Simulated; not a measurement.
# SiFe2Co, PBE: a self-consistent calculation at fixed positions

Program: an electronic-structure code (development build), plane waves with its own PAW datasets. The cell is a known structure type with other elements put in, at an estimated volume. It was generated, and needn't be a real material.

## Input

Lengths are in Å, energies in eV and positions fractional. Keys for the starting density, mixing and convergence are left out.

```yaml
crystal:
  lattice:
    - [0.0, 2.798504, 2.798504]
    - [2.798504, 0.0, 2.798504]
    - [2.798504, 2.798504, 0.0]
  atoms:
    - { symbol: Si, position: [0.5, 0.5, 0.5] }
    - { symbol: Fe, position: [0.25, 0.25, 0.25], spin: 3.6, spin_axis: [0.0, 0.0, 1.0] }
    - { symbol: Fe, position: [0.75, 0.75, 0.75], spin: 3.6, spin_axis: [0.86603, 0.0, -0.5] }
    - { symbol: Co, position: [0.0, 0.0, 0.0], spin: 2.7, spin_axis: [-0.86603, 0.0, -0.5] }
kpoints:
  mp_grid: { grid: [6, 6, 6], shift: [0.0, 0.0, 0.0] }
magnetization:
  noncollinear: true
  spin_orbit: false
scf:
  occupations: { method: fermi_dirac }
hamiltonian:
  pseudopotentials: { kind: paw }
  xc: pbe
basis:
  ecutwfc: 420
```

## Result

The moments were held by a constraint that the input above leaves out: spin_locking {"lock_directions": true}.

- Free energy: -14723.5432 eV per cell, -3680.8858 eV per atom (its zero depends on the PAW datasets)
- Energy extrapolated to zero smearing: -14723.4460 eV per cell
- Valence electrons: 53
- k-points at the start of the run: 16
- Spin: spinor wavefunctions
- Total spin moment of the cell: about (1.1, 0.0, 0.6) μB

Electrons near each atom are the smooth valence density's integral over a sphere (radii in Å: Si 1.40, Fe 1.40, Co 1.39). The spheres may overlap, only waves up to 11 Å⁻¹ are summed, and the values aren't ionic charges. The spin moments are the program's own, under a smooth weight round each atom that overlaps its neighbours', so an atom can show some of a neighbour's spin and they needn't add up to the total.

| Atom | Electrons | Spin moment (x, y, z), μB |
|---|---|---|
| Si 1 | 3.94 | -0.03, 0.00, -0.01 |
| Fe 2 | 16.22 | -0.01, 0.00, 1.26 |
| Fe 3 | 16.22 | 1.08, 0.00, -0.64 |
| Co 4 | 17.14 | 0.01, 0.00, 0.01 |

Long-wave Fourier components of the smooth valence density, as the integral over the cell of the density times exp(-iG·r), in electrons:

| h k l | d, Å | Re | Im |
|---|---|---|---|
| 0 0 1 | 3.231 | 11.8 | 0.00 |
| 0 1 0 | 3.231 | 11.8 | 0.00 |
| 1 0 0 | 3.231 | 11.8 | 0.00 |
| 1 1 1 | 3.231 | 11.8 | 0.00 |
| 0 1 1 | 2.799 | -8.96 | 0.00 |
| 1 0 1 | 2.799 | -8.96 | 0.00 |
| 1 1 0 | 2.799 | -8.96 | 0.00 |
| 1 2 1 | 1.979 | 26.0 | 0.00 |
| 2 1 1 | 1.979 | 26.0 | 0.00 |
| 0 1 -1 | 1.979 | 26.0 | 0.00 |
| 1 0 -1 | 1.979 | 26.0 | 0.00 |
| 1 1 2 | 1.979 | 26.0 | 0.00 |
| 1 -1 0 | 1.979 | 26.0 | 0.00 |
| 0 1 2 | 1.688 | 8.27 | 0.00 |
